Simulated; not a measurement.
# Nb2S2C, PBE: a self-consistent calculation at fixed positions

Program: an electronic-structure code (development build), plane waves with its own PAW datasets. The cell is a slab in vacuum. It was generated, and needn't be a real material.

## Input

Lengths are in Å, energies in eV and positions fractional. Keys for the starting density, mixing and convergence are left out.

```yaml
crystal:
  lattice:
    - [5.721404, 0.0, 0.0]
    - [-1.880433, -8.530146, 0.0]
    - [0.0, 0.0, 17.34997374]
  atoms:
    - { symbol: Nb, position: [0.602356, 0.10692, 0.48991429] }
    - { symbol: Nb, position: [0.844153, 0.854385, 0.5029388] }
    - { symbol: S, position: [0.463057, 0.678506, 0.51008571] }
    - { symbol: S, position: [0.0317, 0.309146, 0.50342267] }
    - { symbol: C, position: [0.272054, 0.006584, 0.50299289] }
kpoints:
  mp_grid: { grid: [3, 2, 1], shift: [0.0, 0.0, 0.0] }
magnetization:
  spin_polarized: false
scf:
  occupations: { method: gaussian, width: 0.0152 }
  lower_state_search: "off"
hamiltonian:
  pseudopotentials: { kind: paw }
  xc: pbe
efield:
  axis: 3
  dipole_correction: true
basis:
  ecutwfc: 420
```

## Result

- Free energy: -11149.5420 eV per cell, -2229.9084 eV per atom (its zero depends on the PAW datasets)
- Energy extrapolated to zero smearing: -11149.5420 eV per cell
- Valence electrons: 42
- k-points at the start of the run: 4
- Spin: not polarised

Electrons near each atom are the smooth valence density's integral over a sphere (radii in Å: Nb 1.40, S 1.32, C 1.06). The spheres may overlap, only waves up to 11 Å⁻¹ are summed, and the values aren't ionic charges.

| Atom | Electrons |
|---|---|
| Nb 1 | 11.30 |
| Nb 2 | 10.99 |
| S 3 | 5.10 |
| S 4 | 4.95 |
| C 5 | 3.52 |

Long-wave Fourier components of the smooth valence density, as its integral over the cell times exp(-iG·r), in electrons:

| h k l | d, Å | Re | Im |
|---|---|---|---|
| 0 0 1 | 17.350 | -41.0 | 0.05 |
| 0 0 2 | 8.675 | 38.2 | -0.07 |
| 0 1 0 | 8.530 | 15.6 | 1.56 |
| 0 1 1 | 7.655 | -16.1 | -2.08 |
| 0 1 -1 | 7.655 | -14.6 | -1.00 |
| 0 1 2 | 6.082 | 16.0 | 2.52 |
| 0 1 -2 | 6.082 | 13.1 | 0.49 |
| 0 0 3 | 5.783 | -34.1 | 0.03 |
| 1 0 0 | 5.587 | -2.97 | 9.05 |
| 1 0 1 | 5.318 | 3.27 | -8.57 |
| 1 0 -1 | 5.318 | 2.54 | -9.29 |
| 1 -1 0 | 5.217 | -0.20 | 6.44 |
| 1 -1 1 | 4.996 | -0.11 | -5.44 |
| 1 -1 -1 | 4.996 | 0.46 | -6.98 |

This state isn't known to be the ground state.
